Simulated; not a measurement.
# ReCl4H, r2SCAN with spin-orbit coupling: a self-consistent calculation at fixed positions

Program: an electronic-structure code (development build), plane waves with its own PAW datasets. The cell is a known structure type with other elements put in, at an estimated volume, with no exact symmetry. It was generated, and needn't be a real material.

## Input

Lengths are in Å, energies in eV and positions fractional. Keys for the starting density, mixing and convergence are left out.

```yaml
crystal:
  lattice:
    - [8.275394, 0.0, 0.0]
    - [0.017335, 8.278373, 0.0]
    - [-0.012036, -0.006348, 4.055703]
  atoms:
    - { symbol: Re, position: [0.0, 0.0, 0.0] }
    - { symbol: Cl, position: [0.075, 0.268, 0.07] }
    - { symbol: Cl, position: [0.741, 0.071, 0.062] }
    - { symbol: Cl, position: [0.266, 0.938, 0.061] }
    - { symbol: H, position: [0.013, 0.003, 0.611] }
    - { symbol: Cl, position: [0.934, 0.74, 0.06] }
kpoints:
  mp_grid: { grid: [2, 2, 5], shift: [0.0, 0.0, 0.0] }
magnetization:
  noncollinear: true
  spin_orbit: true
scf:
  occupations: { method: methfessel_paxton, width: 0.2004 }
hamiltonian:
  pseudopotentials: { kind: paw_fr }
  xc: r2scan
basis:
  ecutwfc: 500
```

## Result

- Free energy: -15207.0622 eV per cell, -2534.5104 eV per atom (its zero depends on the PAW datasets)
- Energy extrapolated to zero smearing: -15207.0456 eV per cell
- Valence electrons: 44
- k-points at the start of the run: 12
- Spin: spinor wavefunctions, with every site's spin moment under 0.01 μB

Electrons near each atom are the smooth valence density's integral over a sphere (radii in Å: Re 1.40, Cl 1.28, H 0.66). The spheres may overlap, only waves up to 11 Å⁻¹ are summed, and the values aren't ionic charges.

| Atom | Electrons |
|---|---|
| Re 1 | 13.80 |
| Cl 2 | 6.20 |
| Cl 3 | 6.25 |
| Cl 4 | 6.23 |
| H 5 | 0.75 |
| Cl 6 | 6.25 |

Long-wave Fourier components of the smooth valence density, as its integral over the cell times exp(-iG·r), in electrons:

| h k l | d, Å | Re | Im |
|---|---|---|---|
| 0 1 0 | 8.278 | 25.0 | -0.35 |
| 1 0 0 | 8.275 | 25.0 | -0.42 |
| 1 1 0 | 5.859 | 11.2 | -0.01 |
| 1 -1 0 | 5.846 | 11.8 | -0.08 |
| 0 2 0 | 4.139 | 8.13 | 0.12 |
| 2 0 0 | 4.138 | 7.75 | -0.05 |
| 0 0 1 | 4.056 | 27.2 | -6.71 |
| 1 2 0 | 3.705 | 9.21 | 0.04 |
| 2 1 0 | 3.704 | -5.29 | 1.06 |
| 1 -2 0 | 3.699 | -4.98 | -0.47 |
| 2 -1 0 | 3.698 | 9.24 | -0.17 |
| 1 0 -1 | 3.646 | 15.8 | 2.17 |
| 0 1 -1 | 3.644 | 16.0 | 2.03 |
| 0 1 1 | 3.640 | 15.4 | -2.18 |

A later search on this cell and these settings reached a state 102 meV per atom lower, so the state above isn't the ground state.
